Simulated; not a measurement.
# O6La2H6, a composed functional: a self-consistent calculation at fixed positions

Program: an electronic-structure code (development build), plane waves with its own PAW datasets. The cell is a known structure type with other elements put in, then strained and with its atoms displaced. It was generated, and needn't be a real material.

## Input

Lengths are in Å, energies in eV and positions fractional. Keys for the starting density, mixing and convergence are left out.

```yaml
crystal:
  lattice:
    - [6.386285, -0.045338, -0.077823]
    - [-3.232406, 5.522074, 0.133826]
    - [-0.044414, 0.062548, 3.67527]
  atoms:
    - { symbol: O, position: [0.403763, 0.313962, 0.267962] }
    - { symbol: O, position: [0.079626, 0.389471, 0.74777] }
    - { symbol: O, position: [0.695302, 0.085521, 0.246962] }
    - { symbol: O, position: [0.6106, 0.683548, 0.74397] }
    - { symbol: O, position: [0.918153, 0.608625, 0.251643] }
    - { symbol: O, position: [0.308433, 0.922563, 0.754094] }
    - { symbol: La, position: [0.337843, 0.672808, 0.2238] }
    - { symbol: La, position: [0.654506, 0.316433, 0.755282] }
    - { symbol: H, position: [0.280934, 0.15196, 0.227781] }
    - { symbol: H, position: [0.130955, 0.279098, 0.746844] }
    - { symbol: H, position: [0.848701, 0.13126, 0.241533] }
    - { symbol: H, position: [0.730892, 0.859473, 0.758143] }
    - { symbol: H, position: [0.870552, 0.729895, 0.258987] }
    - { symbol: H, position: [0.144943, 0.868602, 0.742191] }
kpoints:
  mp_grid: { grid: [4, 4, 5], shift: [0.0, 0.0, 0.0] }
magnetization:
  spin_polarized: false
scf:
  occupations: { method: fermi_dirac }
  lower_state_search: "off"
hamiltonian:
  pseudopotentials: { kind: paw }
  xc: { exchange: r2scan, correlation: pbe }
basis:
  ecutwfc: 500
```

## Result

- Free energy: -16048.4088 eV per cell, -1146.3149 eV per atom (its zero depends on the PAW datasets)
- Energy extrapolated to zero smearing: -16048.4088 eV per cell
- Valence electrons: 64
- k-points at the start of the run: 42
- Spin: not polarised

Electrons near each atom are the smooth valence density's integral over a sphere (radii in Å: O 0.95, La 1.40, H 0.66). The spheres may overlap, only waves up to 11 Å⁻¹ are summed, and the values aren't ionic charges.

| Atom | Electrons |
|---|---|
| O 1 | 5.96 |
| O 2 | 5.97 |
| O 3 | 6.05 |
| O 4 | 5.90 |
| O 5 | 5.91 |
| O 6 | 6.00 |
| La 7 | 8.22 |
| La 8 | 8.28 |
| H 9 | 1.14 |
| H 10 | 1.21 |
| H 11 | 1.37 |
| H 12 | 1.01 |
| H 13 | 1.06 |
| H 14 | 1.20 |

Long-wave Fourier components of the smooth valence density, as its integral over the cell times exp(-iG·r), in electrons:

| h k l | d, Å | Re | Im |
|---|---|---|---|
| 1 -1 0 | 5.554 | -9.36 | -0.57 |
| 0 1 0 | 5.497 | -8.54 | -0.59 |
| 1 0 0 | 5.489 | -9.83 | 0.38 |
| 0 0 1 | 3.673 | 0.46 | 0.10 |
| 1 -2 0 | 3.197 | -3.30 | -0.83 |
| 2 -1 0 | 3.192 | -3.30 | 1.05 |
| 1 1 0 | 3.160 | -2.23 | 0.56 |
| 1 -1 -1 | 3.119 | -0.62 | 0.44 |
| 0 1 1 | 3.103 | 0.08 | 1.03 |
| 1 0 -1 | 3.058 | -1.37 | -0.34 |
| 1 0 1 | 3.047 | 1.20 | -0.27 |
| 1 -1 1 | 3.011 | -1.79 | 0.87 |
| 0 1 -1 | 3.007 | 0.57 | 0.43 |
| 2 -2 0 | 2.777 | -5.12 | -0.44 |

This state isn't known to be the ground state.
